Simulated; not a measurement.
# LiB15N16, r2SCAN: a self-consistent calculation at fixed positions

Program: an electronic-structure code (development build), plane waves with its own PAW datasets. The cell is a slab in vacuum. It was generated, and needn't be a real material.

## Input

Lengths are in Å, energies in eV and positions fractional. Keys for the starting density, mixing and convergence are left out.

```yaml
crystal:
  lattice:
    - [9.92834893, 0.0, 0.0]
    - [-4.96417447, 8.59820239, 0.0]
    - [0.0, 0.0, 12.0]
  atoms:
    - { symbol: Li, position: [0.0, 0.0, 0.5] }
    - { symbol: B, position: [0.0, 0.25, 0.5] }
    - { symbol: B, position: [0.0, 0.5, 0.5] }
    - { symbol: B, position: [0.0, 0.75, 0.5] }
    - { symbol: B, position: [0.25, 0.0, 0.5] }
    - { symbol: B, position: [0.25, 0.25, 0.5] }
    - { symbol: B, position: [0.25, 0.5, 0.5] }
    - { symbol: B, position: [0.25, 0.75, 0.5] }
    - { symbol: B, position: [0.5, 0.0, 0.5] }
    - { symbol: B, position: [0.5, 0.25, 0.5] }
    - { symbol: B, position: [0.5, 0.5, 0.5] }
    - { symbol: B, position: [0.5, 0.75, 0.5] }
    - { symbol: B, position: [0.75, 0.0, 0.5] }
    - { symbol: B, position: [0.75, 0.25, 0.5] }
    - { symbol: B, position: [0.75, 0.5, 0.5] }
    - { symbol: B, position: [0.75, 0.75, 0.5] }
    - { symbol: "N", position: [0.083333333, 0.166666667, 0.5], spin: 0.667 }
    - { symbol: "N", position: [0.083333333, 0.416666667, 0.5] }
    - { symbol: "N", position: [0.083333333, 0.666666667, 0.5] }
    - { symbol: "N", position: [0.083333333, 0.916666667, 0.5], spin: 0.667 }
    - { symbol: "N", position: [0.333333333, 0.166666667, 0.5] }
    - { symbol: "N", position: [0.333333333, 0.416666667, 0.5] }
    - { symbol: "N", position: [0.333333333, 0.666666667, 0.5] }
    - { symbol: "N", position: [0.333333333, 0.916666667, 0.5] }
    - { symbol: "N", position: [0.583333333, 0.166666667, 0.5] }
    - { symbol: "N", position: [0.583333333, 0.416666667, 0.5] }
    - { symbol: "N", position: [0.583333333, 0.666666667, 0.5] }
    - { symbol: "N", position: [0.583333333, 0.916666667, 0.5] }
    - { symbol: "N", position: [0.833333333, 0.166666667, 0.5] }
    - { symbol: "N", position: [0.833333333, 0.416666667, 0.5] }
    - { symbol: "N", position: [0.833333333, 0.666666667, 0.5] }
    - { symbol: "N", position: [0.833333333, 0.916666667, 0.5], spin: 0.667 }
kpoints:
  mp_grid: { grid: [2, 2, 1], shift: [0.0, 0.0, 0.0] }
magnetization:
  spin_polarized: true
scf:
  occupations: { method: gaussian, width: 0.0234 }
hamiltonian:
  pseudopotentials: { kind: paw }
  xc: r2scan
basis:
  ecutwfc: 500
```

## Result

- Free energy: -8741.7450 eV per cell, -273.1795 eV per atom (its zero depends on the PAW datasets)
- Energy extrapolated to zero smearing: -8741.7450 eV per cell
- Valence electrons: 128
- k-points at the start of the run: 4 (the crystal's symmetry wasn't imposed)
- Spin: collinear
- Total spin moment of the cell: about 2.0 μB

Electrons near each atom are the smooth valence density's integral over a sphere (radii in Å: Li 1.40, B 1.15, N 1.02). The spheres may overlap, only waves up to 11 Å⁻¹ are summed, and the values aren't ionic charges. The spin moments are the program's own, from other spheres that don't overlap.

| Atom | Electrons | Spin moment, μB |
|---|---|---|
| Li 1 | 8.32 | 0.02 |
| B 2 | 4.60 | 0.00 |
| B 3 | 4.61 | 0.00 |
| B 4 | 4.60 | 0.00 |
| B 5 | 4.61 | 0.00 |
| B 6 | 4.61 | 0.00 |
| B 7 | 4.60 | 0.00 |
| B 8 | 4.60 | 0.00 |
| B 9 | 4.61 | 0.00 |
| B 10 | 4.61 | 0.00 |
| B 11 | 4.61 | 0.00 |
| B 12 | 4.60 | 0.00 |
| B 13 | 4.61 | 0.00 |
| B 14 | 4.61 | 0.00 |
| B 15 | 4.61 | 0.00 |
| B 16 | 4.61 | 0.00 |
| N 17 | 5.39 | 0.24 |
| N 18 | 5.59 | 0.03 |
| N 19 | 5.59 | 0.03 |
| N 20 | 5.39 | 0.24 |
| N 21 | 5.59 | 0.04 |
| N 22 | 5.59 | 0.03 |
| N 23 | 5.59 | 0.03 |
| N 24 | 5.59 | 0.03 |
| N 25 | 5.59 | 0.02 |
| N 26 | 5.59 | 0.02 |
| N 27 | 5.59 | 0.03 |
| N 28 | 5.59 | 0.03 |
| N 29 | 5.59 | 0.04 |
| N 30 | 5.59 | 0.02 |
| N 31 | 5.59 | 0.04 |
| N 32 | 5.38 | 0.25 |

Long-wave Fourier components of the smooth valence density, as its integral over the cell times exp(-iG·r), in electrons:

| h k l | d, Å | Re | Im |
|---|---|---|---|
| 0 0 1 | 12.000 | -124 | 0.00 |
| 1 -1 0 | 8.598 | 0.28 | -0.01 |
| 0 1 0 | 8.598 | 0.28 | -0.01 |
| 1 0 0 | 8.598 | 0.28 | -0.01 |
| 1 -1 1 | 6.989 | -0.32 | 0.00 |
| 1 -1 -1 | 6.989 | -0.32 | 0.01 |
| 0 1 1 | 6.989 | -0.32 | 0.00 |
| 0 1 -1 | 6.989 | -0.32 | 0.01 |
| 1 0 1 | 6.989 | -0.32 | 0.01 |
| 1 0 -1 | 6.989 | -0.32 | 0.01 |
| 0 0 2 | 6.000 | 112 | 0.01 |
| 1 -2 0 | 4.964 | 0.43 | 0.00 |
| 2 -1 0 | 4.964 | 0.44 | -0.01 |
| 1 1 0 | 4.964 | 0.44 | -0.01 |

This state isn't known to be the ground state.
